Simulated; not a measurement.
# Sn4Nb10Si2, PBE: a self-consistent calculation at fixed positions

Program: an electronic-structure code (development build), plane waves with its own PAW datasets. The cell is strained, with displaced atoms. It was generated, and needn't be a real material.

## Input

Lengths are in Å, energies in eV and positions fractional. Keys for the starting density, mixing and convergence are left out.

```yaml
crystal:
  lattice:
    - [-0.045629, -0.048454, 5.231107]
    - [5.266758, -5.150747, 2.618451]
    - [5.365933, 5.204293, -2.712063]
  atoms:
    - { symbol: Sn, position: [0.653856, 0.521255, 0.804265] }
    - { symbol: Sn, position: [0.191159, 0.145702, 0.491278] }
    - { symbol: Sn, position: [0.323079, 0.524726, 0.178594] }
    - { symbol: Sn, position: [0.792578, 0.823914, 0.495863] }
    - { symbol: Nb, position: [0.237083, 0.855917, 0.287777] }
    - { symbol: Nb, position: [0.041083, 0.723415, 0.83825] }
    - { symbol: Nb, position: [0.825232, 0.13826, 0.723932] }
    - { symbol: Nb, position: [0.961756, 0.272459, 0.155056] }
    - { symbol: Nb, position: [0.275101, 0.292369, 0.844762] }
    - { symbol: Nb, position: [0.42718, 0.867916, 0.724782] }
    - { symbol: Nb, position: [0.715607, 0.707684, 0.140051] }
    - { symbol: Nb, position: [0.591851, 0.13037, 0.294384] }
    - { symbol: Nb, position: [0.764981, 0.497898, 0.521053] }
    - { symbol: Nb, position: [0.252588, 0.492509, 0.501355] }
    - { symbol: Si, position: [0.249109, 0.015531, 0.01277] }
    - { symbol: Si, position: [0.738459, 0.002974, 4.7e-05] }
kpoints:
  mp_grid: { grid: [4, 3, 3], shift: [0.5, 0.5, 0.5] }
magnetization:
  spin_polarized: false
scf:
  occupations: { method: fermi_dirac }
  lower_state_search: "off"
hamiltonian:
  pseudopotentials: { kind: paw }
  xc: pbe
basis:
  ecutwfc: 420
```

## Result

- Free energy: -70893.7475 eV per cell, -4430.8592 eV per atom (its zero depends on the PAW datasets)
- Energy extrapolated to zero smearing: -70893.5883 eV per cell
- Valence electrons: 194
- k-points at the start of the run: 18
- Spin: not polarised

Electrons near each atom are the smooth valence density's integral over a sphere (radii in Å: Sn 1.40, Nb 1.40, Si 1.40). The spheres may overlap, only waves up to 11 Å⁻¹ are summed, and the values aren't ionic charges.

| Atom | Electrons |
|---|---|
| Sn 1 | 12.81 |
| Sn 2 | 12.77 |
| Sn 3 | 12.64 |
| Sn 4 | 12.80 |
| Nb 5 | 11.51 |
| Nb 6 | 11.41 |
| Nb 7 | 11.36 |
| Nb 8 | 11.37 |
| Nb 9 | 11.31 |
| Nb 10 | 11.51 |
| Nb 11 | 11.32 |
| Nb 12 | 11.38 |
| Nb 13 | 11.70 |
| Nb 14 | 11.58 |
| Si 15 | 3.89 |
| Si 16 | 3.77 |

Long-wave Fourier components of the smooth valence density, as its integral over the cell times exp(-iG·r), in electrons:

| h k l | d, Å | Re | Im |
|---|---|---|---|
| 0 0 1 | 7.436 | -15.2 | 2.26 |
| 0 1 0 | 7.363 | -7.52 | 4.14 |
| 0 1 1 | 5.316 | -5.75 | -1.60 |
| 0 1 -1 | 5.152 | -5.03 | 3.65 |
| 1 0 -1 | 4.725 | 7.24 | -2.47 |
| 1 1 -1 | 4.699 | 0.97 | 2.25 |
| 1 1 0 | 4.661 | -6.47 | -6.29 |
| 1 0 0 | 4.629 | -0.02 | -0.82 |
| 0 0 2 | 3.718 | -16.4 | -0.34 |
| 0 2 0 | 3.681 | -4.60 | -6.99 |
| 1 0 -2 | 3.557 | 3.92 | 2.81 |
| 1 1 -2 | 3.520 | -10.3 | 3.64 |
| 1 -1 -1 | 3.510 | -12.3 | -2.42 |
| 1 2 0 | 3.486 | -9.11 | -4.93 |

This state isn't known to be the ground state.
